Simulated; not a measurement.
# Bi4O2F2Cl2, r2SCAN with spin-orbit coupling: a self-consistent calculation at fixed positions

Program: an electronic-structure code (development build), plane waves with its own PAW datasets. The cell is a known structure type with other elements put in, at an estimated volume. It was generated, and needn't be a real material.

## Input

Lengths are in Å, energies in eV and positions fractional. Keys for the starting density, mixing and convergence are left out.

```yaml
crystal:
  lattice:
    - [-5.786845, 0.0, 0.0]
    - [0.0, -5.7917, 0.0]
    - [0.0, 2.89585, 6.341451]
  atoms:
    - { symbol: Bi, position: [0.77954, 0.89651, 0.29302] }
    - { symbol: Bi, position: [0.22046, 0.39651, 0.29302] }
    - { symbol: Bi, position: [0.77954, 0.60349, 0.70698] }
    - { symbol: Bi, position: [0.22046, 0.10349, 0.70698] }
    - { symbol: O, position: [0.0, 0.25, 0.5] }
    - { symbol: O, position: [0.0, 0.75, 0.5] }
    - { symbol: F, position: [0.5, 0.25, 0.5] }
    - { symbol: F, position: [0.5, 0.75, 0.5] }
    - { symbol: Cl, position: [0.7773, 0.25, 0.0] }
    - { symbol: Cl, position: [0.2227, 0.75, 0.0] }
kpoints:
  mp_grid: { grid: [3, 4, 3], shift: [0.5, 0.0, 0.0] }
magnetization:
  noncollinear: true
  spin_orbit: true
scf:
  occupations: { method: fermi_dirac }
hamiltonian:
  pseudopotentials: { kind: paw_fr }
  xc: r2scan
basis:
  ecutwfc: 500
```

## Result

- Free energy: -54431.9515 eV per cell, -5443.1951 eV per atom (its zero depends on the PAW datasets)
- Energy extrapolated to zero smearing: -54431.8675 eV per cell
- Valence electrons: 100
- k-points at the start of the run: 14
- Spin: spinor wavefunctions, with every site's spin moment under 0.01 μB

Electrons near each atom are the smooth valence density's integral over a sphere (radii in Å: Bi 1.40, O 0.95, F 0.96, Cl 1.28). The spheres may overlap, only waves up to 11 Å⁻¹ are summed, and the values aren't ionic charges.

| Atom | Electrons |
|---|---|
| Bi 1 | 12.65 |
| Bi 2 | 12.65 |
| Bi 3 | 12.65 |
| Bi 4 | 12.65 |
| O 5 | 5.62 |
| O 6 | 5.62 |
| F 7 | 6.70 |
| F 8 | 6.70 |
| Cl 9 | 6.16 |
| Cl 10 | 6.16 |

Long-wave Fourier components of the smooth valence density, as its integral over the cell times exp(-iG·r), in electrons:

| h k l | d, Å | Re | Im |
|---|---|---|---|
| 0 0 1 | 6.341 | -25.9 | 0.00 |
| 1 0 0 | 5.787 | 8.95 | 0.00 |
| 1 0 1 | 4.275 | 1.69 | 0.00 |
| 1 0 -1 | 4.275 | 1.69 | 0.00 |
| 1 1 0 | 3.896 | -14.2 | 0.00 |
| 1 1 -1 | 3.896 | -14.2 | 0.00 |
| 1 -1 0 | 3.896 | 14.2 | 0.00 |
| 1 -1 1 | 3.896 | 14.2 | 0.00 |
| 0 0 2 | 3.171 | -0.31 | 0.00 |
| 1 1 1 | 2.941 | 34.8 | 0.00 |
| 1 1 -2 | 2.941 | 34.8 | 0.00 |
| 1 -1 2 | 2.941 | -34.8 | 0.00 |
| 1 -1 -1 | 2.941 | -34.8 | 0.00 |
| 0 2 -1 | 2.896 | -17.5 | 0.00 |

This state isn't known to be the ground state.
